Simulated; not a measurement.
# Na4KP2, r2SCAN50: a self-consistent calculation at fixed positions

Program: an electronic-structure code (development build), plane waves with its own PAW datasets. The cell is a known structure type with other elements put in, then strained and with its atoms displaced. It was generated, and needn't be a real material.

## Input

Lengths are in Å, energies in eV and positions fractional. Keys for the starting density, mixing and convergence are left out.

```yaml
crystal:
  lattice:
    - [4.946264, -0.145644, -0.093309]
    - [-2.599264, 4.550051, 0.054718]
    - [-0.073956, -2.969045, 8.736445]
  atoms:
    - { symbol: Na, position: [0.18636, 0.410307, 0.62651] }
    - { symbol: Na, position: [0.805348, 0.605477, 0.388374] }
    - { symbol: K, position: [0.975765, 0.967084, 0.001509] }
    - { symbol: P, position: [0.113064, 0.184136, 0.275246] }
    - { symbol: P, position: [0.914738, 0.803049, 0.725256] }
    - { symbol: Na, position: [0.36735, 0.774039, 0.199714] }
    - { symbol: Na, position: [0.592753, 0.191805, 0.797447] }
kpoints:
  mp_grid: { grid: [3, 3, 1], shift: [0, 0, 0] }
magnetization:
  spin_polarized: false
scf:
  occupations: { method: fermi_dirac }
hamiltonian:
  pseudopotentials: { kind: paw }
  xc: r2scan50
basis:
  ecutwfc: 500
```

## Result

The hybrid ran on the mesh above. Its free energy and density were then corrected to a 4×4×2 mesh, by adding the change that an r2SCAN run showed between the two meshes.

- Free energy: -9011.1300 eV per cell, -1287.3043 eV per atom (its zero depends on the PAW datasets)
- Valence electrons: 55
- k-points at the start of the run: 5
- Spin: not polarised

Electrons near each atom are the smooth valence density's integral over a sphere (radii in Å: Na 1.40, K 1.40, P 1.39). The spheres may overlap, only waves up to 11 Å⁻¹ are summed, and the values aren't ionic charges.

| Atom | Electrons |
|---|---|
| Na 1 | 8.25 |
| Na 2 | 8.25 |
| K 3 | 8.19 |
| P 4 | 4.36 |
| P 5 | 4.37 |
| Na 6 | 8.26 |
| Na 7 | 8.27 |

Long-wave Fourier components of the smooth valence density, as its integral over the cell times exp(-iG·r), in electrons:

| h k l | d, Å | Re | Im |
|---|---|---|---|
| 0 0 1 | 8.737 | -0.76 | 0.56 |
| 0 1 -1 | 4.406 | 2.80 | 0.38 |
| 1 -1 0 | 4.394 | 3.38 | -1.06 |
| 0 0 2 | 4.369 | -11.4 | -0.43 |
| 0 1 0 | 4.235 | 0.28 | 2.42 |
| 1 -1 1 | 4.156 | 0.89 | -0.97 |
| 1 0 0 | 4.148 | 5.62 | -0.75 |
| 1 0 -1 | 4.054 | 1.39 | 0.45 |
| 1 -1 -1 | 3.730 | -1.98 | 0.93 |
| 0 1 -2 | 3.690 | -1.11 | 0.50 |
| 1 0 1 | 3.500 | -4.35 | -0.58 |
| 0 1 1 | 3.405 | 28.5 | 1.18 |
| 1 0 -2 | 3.338 | 28.1 | 4.34 |
| 1 -1 2 | 3.329 | 28.8 | 0.40 |

This state isn't known to be the ground state.
